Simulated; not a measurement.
# Sc4Hg4, PBE: a self-consistent calculation at fixed positions

Program: an electronic-structure code (development build), plane waves with its own PAW datasets. The cell is disordered. It was generated, and needn't be a real material.

## Input

Lengths are in Å, energies in eV and positions fractional. Keys for the starting density, mixing and convergence are left out.

```yaml
crystal:
  lattice:
    - [5.288036, -1.028548, -0.100307]
    - [0.292594, 6.072748, -1.030941]
    - [-0.164385, 0.284897, 5.280665]
  atoms:
    - { symbol: Sc, position: [0.422682, 0.940062, 0.959029] }
    - { symbol: Sc, position: [0.939361, 0.87885, 0.227495] }
    - { symbol: Sc, position: [0.75989, 0.366439, 0.167963] }
    - { symbol: Sc, position: [0.258541, 0.446166, 0.936767] }
    - { symbol: Hg, position: [0.350805, 0.148447, 0.520657] }
    - { symbol: Hg, position: [0.891125, 0.069231, 0.727727] }
    - { symbol: Hg, position: [0.201724, 0.578562, 0.451811] }
    - { symbol: Hg, position: [0.698847, 0.503665, 0.680761] }
kpoints:
  mp_grid: { grid: [4, 3, 4], shift: [0.0, 0.5, 0.5] }
magnetization:
  spin_polarized: false
scf:
  occupations: { method: gaussian, width: 0.0314 }
  lower_state_search: "off"
hamiltonian:
  pseudopotentials: { kind: paw }
  xc: pbe
basis:
  ecutwfc: 420
```

## Result

- Free energy: -63796.5040 eV per cell, -7974.5630 eV per atom (its zero depends on the PAW datasets)
- Energy extrapolated to zero smearing: -63796.5022 eV per cell
- Valence electrons: 124
- k-points at the start of the run: 24
- Spin: not polarised

Electrons near each atom are the smooth valence density's integral over a sphere (radii in Å: Sc 1.40, Hg 1.40). The spheres may overlap, only waves up to 11 Å⁻¹ are summed, and the values aren't ionic charges.

| Atom | Electrons |
|---|---|
| Sc 1 | 9.53 |
| Sc 2 | 9.55 |
| Sc 3 | 9.64 |
| Sc 4 | 9.68 |
| Hg 5 | 18.82 |
| Hg 6 | 18.77 |
| Hg 7 | 18.78 |
| Hg 8 | 18.77 |

Long-wave Fourier components of the smooth valence density, as its integral over the cell times exp(-iG·r), in electrons:

| h k l | d, Å | Re | Im |
|---|---|---|---|
| 0 1 0 | 6.059 | -6.28 | -13.0 |
| 1 0 0 | 5.321 | 3.27 | -3.92 |
| 0 0 1 | 5.240 | -20.0 | 18.4 |
| 1 -1 0 | 4.324 | 1.75 | -6.13 |
| 0 1 -1 | 4.234 | -3.71 | 1.24 |
| 1 0 -1 | 3.885 | 10.8 | 16.5 |
| 0 1 1 | 3.739 | 16.3 | 6.87 |
| 1 1 0 | 3.736 | 7.93 | 6.92 |
| 1 0 1 | 3.598 | -11.9 | 7.11 |
| 1 -1 1 | 3.380 | -7.93 | 21.5 |
| 1 -1 -1 | 3.292 | 1.12 | -1.07 |
| 1 1 -1 | 3.250 | -8.71 | -13.0 |
| 0 2 0 | 3.030 | 33.2 | -12.0 |
| 1 1 1 | 2.870 | 15.3 | -2.45 |

This state isn't known to be the ground state.
